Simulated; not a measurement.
# InH, a composed functional: a self-consistent calculation at fixed positions

Program: an electronic-structure code (development build), plane waves with its own PAW datasets. The cell is a known structure type with other elements put in, then strained and with its atoms displaced. It was generated, and needn't be a real material.

## Input

Lengths are in Å, energies in eV and positions fractional. Keys for the starting density, mixing and convergence are left out.

```yaml
crystal:
  lattice:
    - [-0.021756, 2.329552, 2.248204]
    - [2.477209, -0.135931, 2.362379]
    - [2.356649, 2.323167, -0.01537]
  atoms:
    - { symbol: In, position: [0.03021, 0.002169, 0.975775] }
    - { symbol: H, position: [0.530129, 0.467372, 0.521657] }
kpoints:
  mp_grid: { grid: [4, 4, 4], shift: [0, 0, 0] }
magnetization:
  spin_polarized: false
scf:
  occupations: { method: fermi_dirac }
hamiltonian:
  pseudopotentials: { kind: paw }
  xc:
    exchange: pbe
    correlation: pbe
    exx: { coeff: 0.307, omega: 0.275 }
basis:
  ecutwfc: 420
```

## Result

The hybrid ran on the mesh above. Its free energy and density were then corrected to a 7×6×7 mesh, by adding the change that a PBE run showed between the two meshes.

- Free energy: -5617.3433 eV per cell, -2808.6716 eV per atom (its zero depends on the PAW datasets)
- Valence electrons: 14
- k-points at the start of the run: 36
- Spin: not polarised

Electrons near each atom are the smooth valence density's integral over a sphere (radii in Å: In 1.40, H 0.66). The spheres may overlap, only waves up to 11 Å⁻¹ are summed, and the values aren't ionic charges.

| Atom | Electrons |
|---|---|
| In 1 | 11.42 |
| H 2 | 0.58 |

Long-wave Fourier components of the smooth valence density, as its integral over the cell times exp(-iG·r), in electrons:

| h k l | d, Å | Re | Im |
|---|---|---|---|
| 0 1 0 | 2.887 | 6.66 | -0.23 |
| 1 0 0 | 2.705 | 6.12 | -1.18 |
| 0 0 1 | 2.703 | 6.15 | 1.12 |
| 1 1 1 | 2.677 | 6.16 | -0.27 |
| 0 1 1 | 2.423 | 6.59 | 0.88 |
| 1 0 1 | 2.389 | 6.52 | -0.41 |
| 1 1 0 | 2.309 | 6.16 | -1.14 |
| 1 -1 0 | 1.752 | 4.09 | -0.80 |
| 0 1 -1 | 1.706 | 3.91 | -0.51 |
| 1 2 1 | 1.705 | 3.96 | -0.21 |
| 1 1 2 | 1.654 | 3.73 | 0.28 |
| 1 0 -1 | 1.640 | 3.49 | -1.16 |
| 2 1 1 | 1.618 | 3.48 | -0.87 |
| 0 2 1 | 1.501 | 2.64 | 0.30 |

This state isn't known to be the ground state.
